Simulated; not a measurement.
# Na2O8V2Ca2, PBE: a self-consistent calculation at fixed positions

Program: an electronic-structure code (development build), plane waves with its own PAW datasets. The cell matches entry 1542196 of the Crystallography Open Database, at 1.026 times its volume per atom.

## Input

Lengths are in Å, energies in eV and positions fractional. Keys for the starting density, mixing and convergence are left out.

```yaml
crystal:
  lattice:
    - [2.955022, 4.667018, 0.0]
    - [2.955022, -4.667018, 0.0]
    - [0.0, 0.0, -7.184837]
  atoms:
    - { symbol: Na, position: [0.5, 0.5, 0.0] }
    - { symbol: Na, position: [0.5, 0.5, 0.5] }
    - { symbol: O, position: [0.25, 0.75, 0.44] }
    - { symbol: O, position: [0.75, 0.25, 0.94] }
    - { symbol: O, position: [0.75, 0.25, 0.56] }
    - { symbol: O, position: [0.25, 0.75, 0.06] }
    - { symbol: O, position: [0.71, 0.82, 0.75] }
    - { symbol: O, position: [0.29, 0.18, 0.25] }
    - { symbol: O, position: [0.82, 0.71, 0.25] }
    - { symbol: O, position: [0.18, 0.29, 0.75] }
    - { symbol: V, position: [0.848, 0.152, 0.75] }
    - { symbol: V, position: [0.152, 0.848, 0.25] }
    - { symbol: Ca, position: [0.17, 0.83, 0.75] }
    - { symbol: Ca, position: [0.83, 0.17, 0.25] }
kpoints:
  mp_grid: { grid: [4, 4, 3], shift: [0.0, 0.0, 0.0] }
magnetization:
  spin_polarized: false
scf:
  occupations: { method: fermi_dirac }
  lower_state_search: "off"
hamiltonian:
  pseudopotentials: { kind: paw }
  xc: pbe
basis:
  ecutwfc: 420
```

## Result

- Free energy: -16985.6884 eV per cell, -1213.2635 eV per atom (its zero depends on the PAW datasets)
- Energy extrapolated to zero smearing: -16985.6884 eV per cell
- Valence electrons: 112
- k-points at the start of the run: 14
- Spin: not polarised

Electrons near each atom are the smooth valence density's integral over a sphere (radii in Å: Na 1.40, O 0.95, V 1.40, Ca 1.40). The spheres may overlap, only waves up to 11 Å⁻¹ are summed, and the values aren't ionic charges.

| Atom | Electrons |
|---|---|
| Na 1 | 8.37 |
| Na 2 | 8.37 |
| O 3 | 5.78 |
| O 4 | 5.78 |
| O 5 | 5.78 |
| O 6 | 5.78 |
| O 7 | 5.76 |
| O 8 | 5.76 |
| O 9 | 5.76 |
| O 10 | 5.76 |
| V 11 | 15.89 |
| V 12 | 15.89 |
| Ca 13 | 8.40 |
| Ca 14 | 8.40 |

Long-wave Fourier components of the smooth valence density, as its integral over the cell times exp(-iG·r), in electrons:

| h k l | d, Å | Re | Im |
|---|---|---|---|
| 0 1 0 | 4.993 | 5.86 | 0.00 |
| 1 0 0 | 4.993 | 5.86 | 0.00 |
| 1 -1 0 | 4.667 | -4.41 | 0.00 |
| 0 1 1 | 4.100 | 12.3 | 0.00 |
| 0 1 -1 | 4.100 | -12.3 | 0.00 |
| 1 0 1 | 4.100 | -12.3 | 0.00 |
| 1 0 -1 | 4.100 | 12.3 | 0.00 |
| 1 -1 1 | 3.914 | -19.9 | 0.00 |
| 1 -1 -1 | 3.914 | 19.9 | 0.00 |
| 0 0 2 | 3.592 | -22.1 | 0.00 |
| 1 1 0 | 2.955 | 41.0 | 0.00 |
| 0 1 2 | 2.916 | -29.4 | 0.00 |
| 0 1 -2 | 2.916 | -29.4 | 0.00 |
| 1 0 2 | 2.916 | -29.4 | 0.00 |

This state isn't known to be the ground state.
